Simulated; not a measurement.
# Rh2PdCaB2, r2SCAN: a self-consistent calculation at fixed positions

Program: an electronic-structure code (development build), plane waves with its own PAW datasets. The cell is a crystal's, with a point defect. It was generated, and needn't be a real material.

## Input

Lengths are in Å, energies in eV and positions fractional. Keys for the starting density, mixing and convergence are left out.

```yaml
crystal:
  lattice:
    - [5.616368, -0.012795, -0.008452]
    - [-2.819265, 4.820161, -0.004409]
    - [-0.004445, -0.005243, 2.920585]
  atoms:
    - { symbol: Rh, position: [0.484178, 0.995269, 0.017729] }
    - { symbol: Rh, position: [0.482792, 0.489887, 0.039818] }
    - { symbol: Pd, position: [0.042013, 0.526669, 0.950057] }
    - { symbol: Ca, position: [0.989422, 0.005531, 0.51372] }
    - { symbol: B, position: [0.334368, 0.675078, 0.510305] }
    - { symbol: B, position: [0.640407, 0.305115, 0.487305] }
kpoints:
  mp_grid: { grid: [4, 4, 6], shift: [0.5, 0.5, 0.0] }
magnetization:
  spin_polarized: false
scf:
  occupations: { method: fermi_dirac, width: 0.0148 }
  lower_state_search: "off"
hamiltonian:
  pseudopotentials: { kind: paw }
  xc: r2scan
basis:
  ecutwfc: 500
```

## Result

- Free energy: -21953.5948 eV per cell, -3658.9325 eV per atom (its zero depends on the PAW datasets)
- Energy extrapolated to zero smearing: -21953.5936 eV per cell
- Valence electrons: 68
- k-points at the start of the run: 48
- Spin: not polarised

Electrons near each atom are the smooth valence density's integral over a sphere (radii in Å: Rh 1.40, Pd 1.40, Ca 1.40, B 1.15). The spheres may overlap, only waves up to 11 Å⁻¹ are summed, and the values aren't ionic charges.

| Atom | Electrons |
|---|---|
| Rh 1 | 16.84 |
| Rh 2 | 16.64 |
| Pd 3 | 17.84 |
| Ca 4 | 8.54 |
| B 5 | 3.40 |
| B 6 | 2.98 |

Long-wave Fourier components of the smooth valence density, as its integral over the cell times exp(-iG·r), in electrons:

| h k l | d, Å | Re | Im |
|---|---|---|---|
| 1 -1 0 | 4.861 | -9.70 | 1.84 |
| 1 0 0 | 4.841 | -8.44 | -6.59 |
| 0 1 0 | 4.814 | -8.94 | 1.66 |
| 0 0 1 | 2.921 | 23.3 | 0.20 |
| 2 -1 0 | 2.808 | -2.92 | 5.17 |
| 1 -2 0 | 2.792 | -1.75 | 1.17 |
| 1 1 0 | 2.781 | -2.68 | 5.52 |
| 1 0 -1 | 2.506 | -12.7 | -11.1 |
| 1 -1 -1 | 2.504 | -12.8 | 4.06 |
| 1 -1 1 | 2.502 | -13.7 | -3.69 |
| 0 1 -1 | 2.501 | -12.2 | 2.83 |
| 1 0 1 | 2.496 | -11.5 | 2.13 |
| 0 1 1 | 2.493 | -13.6 | 0.07 |
| 2 -2 0 | 2.430 | 30.2 | 0.96 |

This state isn't known to be the ground state.
